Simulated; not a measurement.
# S2RbY, r2SCAN: a self-consistent calculation at fixed positions

Program: an electronic-structure code (development build), plane waves with its own PAW datasets. The cell is a crystal's, with a point defect. It was generated, and needn't be a real material.

## Input

Lengths are in Å, energies in eV and positions fractional. Keys for the starting density, mixing and convergence are left out.

```yaml
crystal:
  lattice:
    - [4.312354, -4.2e-05, 0.001815]
    - [-2.156213, 3.736041, 0.000174]
    - [-2.153153, 1.247449, 7.212681]
  atoms:
    - { symbol: S, position: [0.502416, 0.495262, 0.498146] }
    - { symbol: Rb, position: [0.999376, 0.002851, 0.995878] }
    - { symbol: "Y", position: [0.242858, 0.755741, 0.722913] }
    - { symbol: S, position: [0.758796, 0.246496, 0.27117] }
kpoints:
  mp_grid: { grid: [5, 5, 3], shift: [0.0, 0.0, 0.5] }
magnetization:
  spin_polarized: false
scf:
  occupations: { method: fermi_dirac, width: 0.1353 }
  lower_state_search: "off"
hamiltonian:
  pseudopotentials: { kind: paw }
  xc: r2scan
basis:
  ecutwfc: 500
```

## Result

- Free energy: -8948.8480 eV per cell, -2237.2120 eV per atom (its zero depends on the PAW datasets)
- Energy extrapolated to zero smearing: -8948.7451 eV per cell
- Valence electrons: 32
- k-points at the start of the run: 38
- Spin: not polarised

Electrons near each atom are the smooth valence density's integral over a sphere (radii in Å: S 1.32, Rb 1.40, Y 1.40). The spheres may overlap, only waves up to 11 Å⁻¹ are summed, and the values aren't ionic charges.

| Atom | Electrons |
|---|---|
| S 1 | 5.07 |
| Rb 2 | 7.54 |
| Y 3 | 8.73 |
| S 4 | 5.09 |

Long-wave Fourier components of the smooth valence density, as the integral over the cell of the density times exp(-iG·r), in electrons:

| h k l | d, Å | Re | Im |
|---|---|---|---|
| 0 0 1 | 7.213 | -0.04 | 3.82 |
| 0 1 0 | 3.681 | 1.89 | 2.44 |
| 1 0 0 | 3.681 | 2.07 | -2.56 |
| 1 -1 -1 | 3.680 | 2.35 | 2.79 |
| 0 0 2 | 3.607 | -0.90 | -1.21 |
| 0 1 1 | 3.532 | -1.09 | -0.45 |
| 1 -1 0 | 3.531 | -1.15 | -0.46 |
| 1 0 -1 | 3.529 | -1.11 | 0.49 |
| 1 0 1 | 3.075 | 14.8 | 0.73 |
| 0 1 -1 | 3.073 | 14.8 | -0.79 |
| 1 -1 -2 | 3.073 | 14.8 | -1.15 |
| 0 1 2 | 2.829 | 3.55 | -2.25 |
| 1 -1 1 | 2.828 | 3.23 | -2.05 |
| 1 0 -2 | 2.826 | 3.43 | 2.16 |

This state isn't known to be the ground state.
